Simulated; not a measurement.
# Ag2Yb2Se4, PBE: a self-consistent calculation at fixed positions

Program: an electronic-structure code (development build), plane waves with its own PAW datasets. The cell is a known structure type with other elements put in, then strained and with its atoms displaced. It was generated, and needn't be a real material.

## Input

Lengths are in Å, energies in eV and positions fractional. Keys for the starting density, mixing and convergence are left out.

```yaml
crystal:
  lattice:
    - [0.070136, 5.575531, 0.103102]
    - [5.519651, 0.070136, 0.066881]
    - [2.7212, 2.709231, -6.093214]
  atoms:
    - { symbol: Ag, position: [0.520602, 0.520536, 0.026604] }
    - { symbol: Ag, position: [0.274683, 0.810681, 0.459441] }
    - { symbol: Yb, position: [0.9698, 0.981053, 0.038766] }
    - { symbol: Yb, position: [0.763991, 0.239553, 0.467655] }
    - { symbol: Se, position: [0.328513, 0.293141, 0.400167] }
    - { symbol: Se, position: [0.078277, 0.538397, 0.924852] }
    - { symbol: Se, position: [0.487405, 0.9565, 0.030784] }
    - { symbol: Se, position: [0.669716, 0.707554, 0.568817] }
kpoints:
  mp_grid: { grid: [4, 4, 3], shift: [0.0, 0.0, 0.5] }
magnetization:
  spin_polarized: false
scf:
  occupations: { method: fermi_dirac }
  lower_state_search: "off"
hamiltonian:
  pseudopotentials: { kind: paw }
  xc: pbe
basis:
  ecutwfc: 420
```

## Result

- Free energy: -64653.2706 eV per cell, -8081.6588 eV per atom (its zero depends on the PAW datasets)
- Energy extrapolated to zero smearing: -64653.0896 eV per cell
- Valence electrons: 150
- k-points at the start of the run: 26
- Spin: not polarised

Electrons near each atom are the smooth valence density's integral over a sphere (radii in Å: Ag 1.40, Yb 1.40, Se 1.40). The spheres may overlap, only waves up to 11 Å⁻¹ are summed, and the values aren't ionic charges.

| Atom | Electrons |
|---|---|
| Ag 1 | 18.20 |
| Ag 2 | 18.07 |
| Yb 3 | 22.00 |
| Yb 4 | 22.03 |
| Se 5 | 15.29 |
| Se 6 | 15.03 |
| Se 7 | 15.19 |
| Se 8 | 15.07 |

Long-wave Fourier components of the smooth valence density, as its integral over the cell times exp(-iG·r), in electrons:

| h k l | d, Å | Re | Im |
|---|---|---|---|
| 0 0 1 | 6.174 | 2.36 | -15.3 |
| 1 0 0 | 5.149 | -11.7 | 2.55 |
| 0 1 0 | 5.082 | 4.07 | 6.29 |
| 1 0 1 | 5.010 | 4.84 | 0.75 |
| 0 1 1 | 4.994 | -9.50 | 3.00 |
| 1 1 1 | 3.970 | -0.79 | -0.47 |
| 1 -1 0 | 3.873 | 0.45 | 6.53 |
| 1 1 0 | 3.406 | 22.4 | -1.71 |
| 1 0 -1 | 3.370 | 18.1 | -12.1 |
| 0 1 -1 | 3.337 | 15.3 | 23.2 |
| 1 -1 -1 | 3.294 | 22.3 | 10.4 |
| 1 1 2 | 3.276 | 13.0 | -10.8 |
| 1 -1 1 | 3.268 | 15.4 | 1.36 |
| 0 1 2 | 3.263 | 29.0 | -7.91 |

This state isn't known to be the ground state.
